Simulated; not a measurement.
# Al4O6, PBE: a self-consistent calculation at fixed positions

Program: an electronic-structure code (development build), plane waves with its own PAW datasets. The cell matches entry 1000059 of the Crystallography Open Database, at 1.002 times its volume per atom.

## Input

Lengths are in Å, energies in eV and positions fractional. Keys for the starting density, mixing and convergence are left out.

```yaml
crystal:
  lattice:
    - [4.757897, 0.0, 0.0]
    - [-2.378949, 4.120463, 0.0]
    - [0.0, -2.746972, 4.332604]
  atoms:
    - { symbol: Al, position: [0.352, 0.704, 0.056] }
    - { symbol: Al, position: [0.148, 0.296, 0.444] }
    - { symbol: Al, position: [0.648, 0.296, 0.944] }
    - { symbol: Al, position: [0.852, 0.704, 0.556] }
    - { symbol: O, position: [0.5563, 0.5, 0.75] }
    - { symbol: O, position: [0.25, 0.8063, 0.75] }
    - { symbol: O, position: [0.9437, 0.1937, 0.75] }
    - { symbol: O, position: [0.4437, 0.5, 0.25] }
    - { symbol: O, position: [0.75, 0.1937, 0.25] }
    - { symbol: O, position: [0.0563, 0.8063, 0.25] }
kpoints:
  mp_grid: { grid: [5, 5, 4], shift: [0.0, 0.5, 0.0] }
magnetization:
  spin_polarized: false
scf:
  occupations: { method: fermi_dirac }
  lower_state_search: "off"
hamiltonian:
  pseudopotentials: { kind: paw }
  xc: pbe
basis:
  ecutwfc: 420
```

## Result

- Free energy: -5569.5472 eV per cell, -556.9547 eV per atom (its zero depends on the PAW datasets)
- Energy extrapolated to zero smearing: -5569.5472 eV per cell
- Valence electrons: 48
- k-points at the start of the run: 33
- Spin: not polarised

Electrons near each atom are the smooth valence density's integral over a sphere (radii in Å: Al 1.40, O 0.95). The spheres may overlap, only waves up to 11 Å⁻¹ are summed, and the values aren't ionic charges.

| Atom | Electrons |
|---|---|
| Al 1 | 3.92 |
| Al 2 | 3.92 |
| Al 3 | 3.92 |
| Al 4 | 3.92 |
| O 5 | 5.92 |
| O 6 | 5.92 |
| O 7 | 5.92 |
| O 8 | 5.92 |
| O 9 | 5.92 |
| O 10 | 5.92 |

Long-wave Fourier components of the smooth valence density, as its integral over the cell times exp(-iG·r), in electrons:

| h k l | d, Å | Re | Im |
|---|---|---|---|
| 1 0 -1 | 3.480 | -3.88 | 0.00 |
| 1 -1 1 | 3.480 | -3.88 | 0.00 |
| 0 1 0 | 3.480 | -3.88 | 0.00 |
| 0 1 -2 | 2.551 | 1.92 | 0.00 |
| 1 -1 -1 | 2.551 | 1.92 | 0.00 |
| 1 0 1 | 2.551 | 1.92 | 0.00 |
| 1 1 -1 | 2.379 | -10.7 | 0.00 |
| 1 -2 1 | 2.379 | -10.7 | 0.00 |
| 2 -1 0 | 2.379 | -10.7 | 0.00 |
| 0 0 2 | 2.166 | -20.5 | 0.00 |
| 2 -1 -1 | 2.085 | 16.5 | 0.00 |
| 1 1 -2 | 2.085 | -16.5 | 0.00 |
| 1 -2 2 | 2.085 | 16.5 | 0.00 |
| 2 -1 1 | 2.085 | -16.5 | 0.00 |

This state isn't known to be the ground state.
